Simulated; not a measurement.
# O6Sr2ReDy, PBE +U: a self-consistent calculation at fixed positions

Program: an electronic-structure code (development build), plane waves with its own PAW datasets. The cell is strained, with displaced atoms. It was generated, and needn't be a real material.

## Input

Lengths are in Å, energies in eV and positions fractional. Keys for the starting density, mixing and convergence are left out.

```yaml
crystal:
  lattice:
    - [-0.013641, 4.241379, 4.267646]
    - [4.190565, -0.00453, 4.258534]
    - [4.172962, 4.214665, 0.013073]
  atoms:
    - { symbol: O, position: [0.757626, 0.245889, 0.255205], spin: 0.0 }
    - { symbol: O, position: [0.252583, 0.752318, 0.253273], spin: 0.0 }
    - { symbol: O, position: [0.254841, 0.742175, 0.759095], spin: 0.0 }
    - { symbol: O, position: [0.753215, 0.244292, 0.744744], spin: 0.0 }
    - { symbol: O, position: [0.259354, 0.257544, 0.747058], spin: 0.0 }
    - { symbol: O, position: [0.753814, 0.744121, 0.249791], spin: 0.0 }
    - { symbol: Sr, position: [0.25626, 0.263877, 0.224568], spin: 0.0 }
    - { symbol: Sr, position: [0.754191, 0.729305, 0.759698], spin: 0.0 }
    - { symbol: Re, position: [0.008689, 0.001264, 0.989548], spin: 2.0 }
    - { symbol: Dy, position: [0.511828, 0.485786, 0.496903], spin: -5.0 }
kpoints:
  mp_grid: { grid: [4, 4, 4], shift: [0.0, 0.5, 0.5] }
magnetization:
  spin_polarized: true
scf:
  occupations: { method: cold, width: 0.0116 }
hamiltonian:
  pseudopotentials: { kind: paw }
  xc: pbe
  hubbard:
    projectors: all-electron-ortho-atomic
    sites: [{ species: Dy, l: f, u_eff: 7.37 }]
    double_counting: amf
basis:
  ecutwfc: 420
```

## Result

- Free energy: -31982.7530 eV per cell, -3198.2753 eV per atom (its zero depends on the PAW datasets)
- Energy extrapolated to zero smearing: -31982.7530 eV per cell
- Valence electrons: 91
- k-points at the start of the run: 32
- Spin: collinear
- Total spin moment of the cell: about 1.0 μB

Electrons near each atom are the smooth valence density's integral over a sphere (radii in Å: O 0.95, Sr 1.40, Re 1.40, Dy 1.40). The spheres may overlap, only waves up to 11 Å⁻¹ are summed, and the values aren't ionic charges. The spin moments are the program's own, from other spheres that don't overlap.

| Atom | Electrons | Spin moment, μB |
|---|---|---|
| O 1 | 5.69 | 0.03 |
| O 2 | 5.64 | 0.03 |
| O 3 | 5.66 | 0.06 |
| O 4 | 5.67 | 0.03 |
| O 5 | 5.67 | 0.03 |
| O 6 | 5.63 | 0.02 |
| Sr 7 | 7.93 | 0.00 |
| Sr 8 | 7.93 | 0.00 |
| Re 9 | 13.41 | 1.02 |
| Dy 10 | 18.58 | -0.95 |

Eigenvalues of the Hubbard occupation matrices (spin up; spin down):

- Dy 10 4f: 0.01 0.01 0.02 1.00 1.00 1.00 1.00; 0.01 0.02 0.99 1.00 1.00 1.00 1.00

Long-wave Fourier components of the smooth valence density, as its integral over the cell times exp(-iG·r), in electrons:

| h k l | d, Å | Re | Im |
|---|---|---|---|
| 1 0 0 | 4.897 | -4.94 | 0.59 |
| 0 1 0 | 4.884 | -6.58 | -1.54 |
| 1 1 1 | 4.876 | -5.94 | -0.50 |
| 0 0 1 | 4.856 | -3.54 | 0.45 |
| 1 1 0 | 4.256 | 23.9 | 0.11 |
| 1 0 1 | 4.230 | 23.8 | -2.04 |
| 0 1 1 | 4.189 | 23.6 | 1.66 |
| 2 1 1 | 3.008 | 20.8 | -0.76 |
| 0 1 -1 | 2.993 | 20.4 | 0.87 |
| 1 -1 0 | 2.987 | 20.5 | -2.29 |
| 1 2 1 | 2.987 | 20.5 | 2.61 |
| 1 0 -1 | 2.984 | 20.4 | -2.70 |
| 1 1 2 | 2.965 | 20.4 | 2.56 |
| 2 1 0 | 2.566 | -2.84 | -0.21 |

This state isn't known to be the ground state. An open f shell has many self-consistent states, and a run often ends in a higher one.
